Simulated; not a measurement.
# Ir3RhHf4, PBE: a self-consistent calculation at fixed positions

Program: an electronic-structure code (development build), plane waves with its own PAW datasets. The cell is a crystal's, with a point defect. It was generated, and needn't be a real material.

## Input

Lengths are in Å, energies in eV and positions fractional. Keys for the starting density, mixing and convergence are left out.

```yaml
crystal:
  lattice:
    - [3.26335, 3.163569, -3.238659]
    - [-3.33119, 3.255538, 3.262788]
    - [3.230252, -0.021856, 3.183705]
  atoms:
    - { symbol: Ir, position: [0.242004, 0.237587, 0.50931] }
    - { symbol: Rh, position: [0.776093, 0.771138, 0.513678] }
    - { symbol: Ir, position: [0.516797, 0.998237, 0.99943] }
    - { symbol: Ir, position: [0.01638, 0.521048, 0.988066] }
    - { symbol: Hf, position: [0.014369, 0.001433, 0.979164] }
    - { symbol: Hf, position: [0.503749, 0.5096, 0.002551] }
    - { symbol: Hf, position: [0.734264, 0.269535, 0.51621] }
    - { symbol: Hf, position: [0.246566, 0.759276, 0.539115] }
kpoints:
  mp_grid: { grid: [4, 4, 4], shift: [0.5, 0.0, 0.5] }
magnetization:
  spin_polarized: false
scf:
  occupations: { method: fermi_dirac }
  lower_state_search: "off"
hamiltonian:
  pseudopotentials: { kind: paw }
  xc: pbe
basis:
  ecutwfc: 420
```

## Result

- Free energy: -105100.2608 eV per cell, -13137.5326 eV per atom (its zero depends on the PAW datasets)
- Energy extrapolated to zero smearing: -105100.1488 eV per cell
- Valence electrons: 172
- k-points at the start of the run: 32
- Spin: not polarised

Electrons near each atom are the smooth valence density's integral over a sphere (radii in Å: Ir 1.40, Rh 1.40, Hf 1.40). The spheres may overlap, only waves up to 11 Å⁻¹ are summed, and the values aren't ionic charges.

| Atom | Electrons |
|---|---|
| Ir 1 | 16.19 |
| Rh 2 | 16.51 |
| Ir 3 | 16.18 |
| Ir 4 | 16.20 |
| Hf 5 | 24.29 |
| Hf 6 | 24.15 |
| Hf 7 | 24.18 |
| Hf 8 | 24.32 |

Long-wave Fourier components of the smooth valence density, as its integral over the cell times exp(-iG·r), in electrons:

| h k l | d, Å | Re | Im |
|---|---|---|---|
| 0 1 0 | 5.324 | 1.78 | 3.60 |
| 1 0 0 | 5.226 | 1.28 | -1.39 |
| 1 -1 0 | 4.629 | 1.02 | -7.07 |
| 0 0 1 | 4.535 | 0.16 | 12.9 |
| 0 1 -1 | 3.480 | 1.93 | 0.22 |
| 1 0 1 | 3.426 | 1.37 | 1.61 |
| 0 1 1 | 3.425 | -4.31 | 4.58 |
| 1 0 -1 | 3.425 | -3.93 | -5.73 |
| 1 -1 1 | 3.263 | 29.3 | 2.84 |
| 1 -1 -1 | 3.217 | 27.1 | 9.62 |
| 1 1 0 | 3.209 | 30.1 | 1.07 |
| 1 -2 0 | 2.803 | 5.33 | -0.10 |
| 2 -1 0 | 2.760 | 5.21 | -2.99 |
| 0 2 0 | 2.662 | -0.26 | 2.56 |

This state isn't known to be the ground state.
